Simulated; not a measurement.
# Li3SiBi2, PBE: a self-consistent calculation at fixed positions

Program: an electronic-structure code (development build), plane waves with its own PAW datasets. The cell is a known structure type with other elements put in, at an estimated volume. It was generated, and needn't be a real material.

## Input

Lengths are in Å, energies in eV and positions fractional. Keys for the starting density, mixing and convergence are left out.

```yaml
crystal:
  lattice:
    - [4.538211, 0.0, 0.0]
    - [-2.269106, 3.930211, 0.0]
    - [0.0, 0.0, 7.281894]
  atoms:
    - { symbol: Li, position: [0.3333, 0.6667, 0.646] }
    - { symbol: Li, position: [0.6667, 0.3333, 0.354] }
    - { symbol: Li, position: [0.0, 0.0, 0.5] }
    - { symbol: Si, position: [0.0, 0.0, 0.0] }
    - { symbol: Bi, position: [0.3333, 0.6667, 0.25575] }
    - { symbol: Bi, position: [0.6667, 0.3333, 0.74425] }
kpoints:
  mp_grid: { grid: [5, 5, 3], shift: [0.0, 0.0, 0.5] }
magnetization:
  spin_polarized: false
scf:
  occupations: { method: gaussian, width: 0.2021 }
  lower_state_search: "off"
hamiltonian:
  pseudopotentials: { kind: paw }
  xc: pbe
basis:
  ecutwfc: 420
```

## Result

- Free energy: -26043.2183 eV per cell, -4340.5364 eV per atom (its zero depends on the PAW datasets)
- Energy extrapolated to zero smearing: -26043.1927 eV per cell
- Valence electrons: 43
- k-points at the start of the run: 24
- Spin: not polarised

Electrons near each atom are the smooth valence density's integral over a sphere (radii in Å: Li 1.40, Si 1.40, Bi 1.40). The spheres may overlap, only waves up to 11 Å⁻¹ are summed, and the values aren't ionic charges.

| Atom | Electrons |
|---|---|
| Li 1 | 2.85 |
| Li 2 | 2.85 |
| Li 3 | 2.59 |
| Si 4 | 2.71 |
| Bi 5 | 12.90 |
| Bi 6 | 12.90 |

Long-wave Fourier components of the smooth valence density, as its integral over the cell times exp(-iG·r), in electrons:

| h k l | d, Å | Re | Im |
|---|---|---|---|
| 0 0 1 | 7.282 | -3.65 | 0.00 |
| 0 1 0 | 3.930 | -8.29 | 0.00 |
| 1 0 0 | 3.930 | -8.29 | 0.00 |
| 1 -1 0 | 3.930 | -8.31 | 0.00 |
| 0 0 2 | 3.641 | -16.4 | 0.00 |
| 0 1 1 | 3.459 | 14.0 | 0.00 |
| 0 1 -1 | 3.459 | -12.0 | 0.00 |
| 1 0 1 | 3.459 | -12.0 | 0.00 |
| 1 0 -1 | 3.459 | 14.0 | 0.00 |
| 1 -1 1 | 3.459 | 14.0 | 0.00 |
| 1 -1 -1 | 3.459 | -12.0 | 0.00 |
| 0 1 2 | 2.671 | 11.6 | 0.00 |
| 0 1 -2 | 2.671 | 7.57 | 0.00 |
| 1 0 2 | 2.671 | 7.57 | 0.00 |

This state isn't known to be the ground state.
